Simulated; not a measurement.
# Os2P4, r2SCAN: a self-consistent calculation at fixed positions

Program: an electronic-structure code (development build), plane waves with its own PAW datasets. The cell is strained, with displaced atoms. It was generated, and needn't be a real material.

## Input

Lengths are in Å, energies in eV and positions fractional. Keys for the starting density, mixing and convergence are left out.

```yaml
crystal:
  lattice:
    - [5.115876, 0.033747, -0.077258]
    - [0.038986, 6.061266, -0.013238]
    - [-0.044129, -0.006545, 2.952948]
  atoms:
    - { symbol: Os, position: [0.009545, 0.995395, 0.991249] }
    - { symbol: Os, position: [0.509738, 0.485691, 0.504686] }
    - { symbol: P, position: [0.163779, 0.370818, 0.003177] }
    - { symbol: P, position: [0.83045, 0.627707, 0.989041] }
    - { symbol: P, position: [0.660093, 0.121656, 0.494993] }
    - { symbol: P, position: [0.335452, 0.867923, 0.512783] }
kpoints:
  mp_grid: { grid: [4, 3, 6], shift: [0.5, 0.0, 0.0] }
magnetization:
  spin_polarized: false
scf:
  occupations: { method: fermi_dirac, width: 0.146 }
  lower_state_search: "off"
hamiltonian:
  pseudopotentials: { kind: paw }
  xc: r2scan
basis:
  ecutwfc: 500
```

## Result

- Free energy: -25835.2633 eV per cell, -4305.8772 eV per atom (its zero depends on the PAW datasets)
- Energy extrapolated to zero smearing: -25835.2578 eV per cell
- Valence electrons: 52
- k-points at the start of the run: 36
- Spin: not polarised

Electrons near each atom are the smooth valence density's integral over a sphere (radii in Å: Os 1.40, P 1.39). The spheres may overlap, only waves up to 11 Å⁻¹ are summed, and the values aren't ionic charges.

| Atom | Electrons |
|---|---|
| Os 1 | 15.25 |
| Os 2 | 15.28 |
| P 3 | 4.88 |
| P 4 | 4.95 |
| P 5 | 4.94 |
| P 6 | 4.98 |

Long-wave Fourier components of the smooth valence density, as the integral over the cell of the density times exp(-iG·r), in electrons:

| h k l | d, Å | Re | Im |
|---|---|---|---|
| 0 1 0 | 6.061 | 0.10 | -0.70 |
| 1 0 0 | 5.114 | -0.15 | 0.02 |
| 1 1 0 | 3.934 | 18.8 | -0.10 |
| 1 -1 0 | 3.884 | 18.7 | -2.62 |
| 0 2 0 | 3.030 | 17.9 | 2.18 |
| 0 0 1 | 2.952 | -0.02 | 0.95 |
| 0 1 -1 | 2.658 | 12.5 | 0.68 |
| 0 1 1 | 2.650 | 12.1 | 1.09 |
| 1 2 0 | 2.622 | 4.05 | -0.72 |
| 1 -2 0 | 2.592 | -3.73 | 0.99 |
| 1 0 -1 | 2.590 | 18.0 | -1.12 |
| 2 0 0 | 2.557 | 12.7 | -1.90 |
| 1 0 1 | 2.524 | 17.2 | -0.70 |
| 1 1 -1 | 2.391 | -2.29 | -1.04 |

This state isn't known to be the ground state.
